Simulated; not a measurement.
# HF2Na, PBE0: a self-consistent calculation at fixed positions

Program: an electronic-structure code (development build), plane waves with its own PAW datasets. The cell is strained, with displaced atoms. It was generated, and needn't be a real material.

## Input

Lengths are in Å, energies in eV and positions fractional. Keys for the starting density, mixing and convergence are left out.

```yaml
crystal:
  lattice:
    - [1.741908, 3.011631, 0.006245]
    - [-1.747112, 3.014635, 0.014575]
    - [-0.009256, -1.992893, 4.592604]
  atoms:
    - { symbol: H, position: [0.488105, 0.475012, 0.498658] }
    - { symbol: F, position: [0.385125, 0.420731, 0.245105] }
    - { symbol: F, position: [0.58734, 0.587804, 0.734339] }
    - { symbol: Na, position: [0.990082, 0.024072, 0.006009] }
kpoints:
  mp_grid: { grid: [4, 4, 3], shift: [0, 0, 0] }
magnetization:
  spin_polarized: false
scf:
  occupations: { method: gaussian, width: 0.0101 }
hamiltonian:
  pseudopotentials: { kind: paw }
  xc: pbe0
basis:
  ecutwfc: 420
```

## Result

The hybrid ran on the mesh above. Its free energy and density were then corrected to a 6×6×4 mesh, by adding the change that a PBE run showed between the two meshes.

- Free energy: -3122.5901 eV per cell, -780.6475 eV per atom (its zero depends on the PAW datasets)
- Valence electrons: 24
- k-points at the start of the run: 26
- Spin: not polarised

Electrons near each atom are the smooth valence density's integral over a sphere (radii in Å: H 0.66, F 0.96, Na 1.40). The spheres may overlap, only waves up to 11 Å⁻¹ are summed, and the values aren't ionic charges.

| Atom | Electrons |
|---|---|
| H 1 | 0.93 |
| F 2 | 6.81 |
| F 3 | 6.83 |
| Na 4 | 8.37 |

Long-wave Fourier components of the smooth valence density, as its integral over the cell times exp(-iG·r), in electrons:

| h k l | d, Å | Re | Im |
|---|---|---|---|
| 0 0 1 | 4.599 | 6.55 | -0.34 |
| 0 1 0 | 2.956 | -3.41 | -0.82 |
| 1 0 0 | 2.947 | -2.64 | -0.39 |
| 1 1 -1 | 2.939 | -4.02 | -0.38 |
| 1 1 0 | 2.768 | 11.1 | -0.23 |
| 1 0 -1 | 2.765 | 13.4 | 0.81 |
| 0 1 -1 | 2.760 | 12.4 | -1.20 |
| 0 0 2 | 2.300 | -3.01 | -1.64 |
| 0 1 1 | 2.282 | 1.76 | -1.23 |
| 1 0 1 | 2.270 | 1.06 | -0.61 |
| 1 1 -2 | 2.262 | 3.10 | 0.19 |
| 1 1 1 | 2.042 | 12.5 | 0.18 |
| 1 0 -2 | 2.037 | 11.4 | 0.46 |
| 0 1 -2 | 2.030 | 11.8 | -1.49 |

This state isn't known to be the ground state.
